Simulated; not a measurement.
# CaGe2Hg2, r2SCAN: a self-consistent calculation at fixed positions

Program: an electronic-structure code (development build), plane waves with its own PAW datasets. The cell is a known structure type with other elements put in, at an estimated volume. It was generated, and needn't be a real material.

## Input

Lengths are in Å, energies in eV and positions fractional. Keys for the starting density, mixing and convergence are left out.

```yaml
crystal:
  lattice:
    - [0.0, 4.514038, 0.0]
    - [4.514038, 0.0, 0.0]
    - [2.257019, 2.257019, -5.756389]
  atoms:
    - { symbol: Ca, position: [0.0, 0.0, 0.0] }
    - { symbol: Ge, position: [0.391, 0.391, 0.218] }
    - { symbol: Ge, position: [0.609, 0.609, 0.782] }
    - { symbol: Hg, position: [0.75, 0.25, 0.5] }
    - { symbol: Hg, position: [0.25, 0.75, 0.5] }
kpoints:
  mp_grid: { grid: [4, 4, 3], shift: [0.0, 0.0, 0.5] }
magnetization:
  spin_polarized: false
scf:
  occupations: { method: fermi_dirac, width: 0.0124 }
  lower_state_search: "off"
hamiltonian:
  pseudopotentials: { kind: paw }
  xc: r2scan
basis:
  ecutwfc: 500
```

## Result

- Free energy: -38083.9259 eV per cell, -7616.7852 eV per atom (its zero depends on the PAW datasets)
- Energy extrapolated to zero smearing: -38083.9259 eV per cell
- Valence electrons: 78
- k-points at the start of the run: 17
- Spin: not polarised

Electrons near each atom are the smooth valence density's integral over a sphere (radii in Å: Ca 1.40, Ge 1.40, Hg 1.40). The spheres may overlap, only waves up to 11 Å⁻¹ are summed, and the values aren't ionic charges.

| Atom | Electrons |
|---|---|
| Ca 1 | 8.23 |
| Ge 2 | 12.93 |
| Ge 3 | 12.93 |
| Hg 4 | 18.69 |
| Hg 5 | 18.69 |

Long-wave Fourier components of the smooth valence density, as its integral over the cell times exp(-iG·r), in electrons:

| h k l | d, Å | Re | Im |
|---|---|---|---|
| 0 0 1 | 5.756 | -21.7 | 0.00 |
| 0 1 0 | 4.202 | -10.7 | 0.00 |
| 0 1 1 | 4.202 | -10.7 | 0.00 |
| 1 0 0 | 4.202 | -10.7 | 0.00 |
| 1 0 1 | 4.202 | -10.7 | 0.00 |
| 1 1 1 | 3.192 | -0.58 | 0.00 |
| 1 -1 0 | 3.192 | -0.58 | 0.00 |
| 0 1 2 | 2.924 | 14.3 | 0.00 |
| 0 1 -1 | 2.924 | 14.3 | 0.00 |
| 1 0 2 | 2.924 | 14.3 | 0.00 |
| 1 0 -1 | 2.924 | 14.3 | 0.00 |
| 0 0 2 | 2.878 | 12.0 | 0.00 |
| 1 1 0 | 2.792 | 32.4 | 0.00 |
| 1 1 2 | 2.792 | 32.4 | 0.00 |

This state isn't known to be the ground state.
